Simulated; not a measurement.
# GdGa2, PBE: a self-consistent calculation at fixed positions

Program: an electronic-structure code (development build), plane waves with its own PAW datasets. The cell is strained, with displaced atoms. It was generated, and needn't be a real material.

## Input

Lengths are in Å, energies in eV and positions fractional. Keys for the starting density, mixing and convergence are left out.

```yaml
crystal:
  lattice:
    - [4.204252, -0.037317, 0.040975]
    - [-2.134444, 3.628326, 0.010538]
    - [0.040141, 0.035095, 4.091854]
  atoms:
    - { symbol: Gd, position: [0.021151, 0.016251, 0.992919] }
    - { symbol: Ga, position: [0.341075, 0.668975, 0.48806] }
    - { symbol: Ga, position: [0.665555, 0.335105, 0.488026] }
kpoints:
  mp_grid: { grid: [5, 5, 5], shift: [0.0, 0.0, 0.0] }
magnetization:
  spin_polarized: false
scf:
  occupations: { method: fermi_dirac }
  lower_state_search: "off"
hamiltonian:
  pseudopotentials: { kind: paw }
  xc: pbe
basis:
  ecutwfc: 420
```

## Result

- Free energy: -16892.9906 eV per cell, -5630.9969 eV per atom (its zero depends on the PAW datasets)
- Energy extrapolated to zero smearing: -16892.5562 eV per cell
- Valence electrons: 44
- k-points at the start of the run: 63
- Spin: not polarised

Electrons near each atom are the smooth valence density's integral over a sphere (radii in Å: Gd 1.40, Ga 1.40). The spheres may overlap, only waves up to 11 Å⁻¹ are summed, and the values aren't ionic charges.

| Atom | Electrons |
|---|---|
| Gd 1 | 15.90 |
| Ga 2 | 12.34 |
| Ga 3 | 12.34 |

Long-wave Fourier components of the smooth valence density, as its integral over the cell times exp(-iG·r), in electrons:

| h k l | d, Å | Re | Im |
|---|---|---|---|
| 0 0 1 | 4.091 | -7.87 | -1.00 |
| 1 -1 0 | 3.661 | 2.57 | -0.30 |
| 0 1 0 | 3.609 | 2.03 | -1.11 |
| 1 0 0 | 3.604 | 1.48 | -1.39 |
| 1 -1 1 | 2.740 | 17.9 | 0.69 |
| 1 0 1 | 2.739 | 18.7 | -0.36 |
| 0 1 1 | 2.730 | 18.2 | -0.02 |
| 1 -1 -1 | 2.717 | 17.7 | -1.40 |
| 0 1 -1 | 2.683 | 17.8 | -2.12 |
| 1 0 -1 | 2.670 | 18.1 | -2.51 |
| 1 -2 0 | 2.104 | 21.4 | 0.58 |
| 2 -1 0 | 2.102 | 21.3 | -1.58 |
| 1 1 0 | 2.072 | 20.9 | -2.10 |
| 0 0 2 | 2.045 | 20.7 | 2.71 |

This state isn't known to be the ground state.
